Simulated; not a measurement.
# IrFe2As2, r2SCAN: a self-consistent calculation at fixed positions

Program: an electronic-structure code (development build), plane waves with its own PAW datasets. The cell is a known structure type with other elements put in, at an estimated volume. It was generated, and needn't be a real material.

## Input

Lengths are in Å, energies in eV and positions fractional. Keys for the starting density, mixing and convergence are left out.

```yaml
crystal:
  lattice:
    - [0.0, 3.528169, 0.0]
    - [3.528169, 0.0, 0.0]
    - [1.764085, 1.764085, -6.425655]
  atoms:
    - { symbol: Ir, position: [0.0, 0.0, 0.0] }
    - { symbol: Fe, position: [0.75, 0.25, 0.5] }
    - { symbol: Fe, position: [0.25, 0.75, 0.5] }
    - { symbol: As, position: [0.37, 0.37, 0.26] }
    - { symbol: As, position: [0.63, 0.63, 0.74] }
kpoints:
  mp_grid: { grid: [5, 5, 3], shift: [0.5, 0.5, 0.0] }
magnetization:
  spin_polarized: false
scf:
  occupations: { method: fermi_dirac }
  lower_state_search: "off"
hamiltonian:
  pseudopotentials: { kind: paw }
  xc: r2scan
basis:
  ecutwfc: 500
```

## Result

- Free energy: -30645.0876 eV per cell, -6129.0175 eV per atom (its zero depends on the PAW datasets)
- Energy extrapolated to zero smearing: -30644.9400 eV per cell
- Valence electrons: 79
- k-points at the start of the run: 24
- Spin: not polarised

Electrons near each atom are the smooth valence density's integral over a sphere (radii in Å: Ir 1.40, Fe 1.40, As 1.40). The spheres may overlap, only waves up to 11 Å⁻¹ are summed, and the values aren't ionic charges.

| Atom | Electrons |
|---|---|
| Ir 1 | 15.51 |
| Fe 2 | 16.23 |
| Fe 3 | 16.23 |
| As 4 | 14.34 |
| As 5 | 14.34 |

Long-wave Fourier components of the smooth valence density, as its integral over the cell times exp(-iG·r), in electrons:

| h k l | d, Å | Re | Im |
|---|---|---|---|
| 0 0 1 | 6.426 | -16.2 | 0.00 |
| 0 1 0 | 3.402 | -3.66 | 0.00 |
| 0 1 1 | 3.402 | -3.66 | 0.00 |
| 1 0 0 | 3.402 | -3.66 | 0.00 |
| 1 0 1 | 3.402 | -3.66 | 0.00 |
| 0 0 2 | 3.213 | 13.7 | 0.00 |
| 0 1 -1 | 2.723 | 23.5 | 0.00 |
| 1 0 2 | 2.723 | 23.5 | 0.00 |
| 1 0 -1 | 2.723 | 23.5 | 0.00 |
| 0 1 2 | 2.723 | 23.5 | 0.00 |
| 1 -1 0 | 2.495 | 5.29 | 0.00 |
| 1 1 1 | 2.495 | 5.30 | 0.00 |
| 1 -1 1 | 2.326 | 25.5 | 0.00 |
| 1 -1 -1 | 2.326 | 25.5 | 0.00 |

This state isn't known to be the ground state.
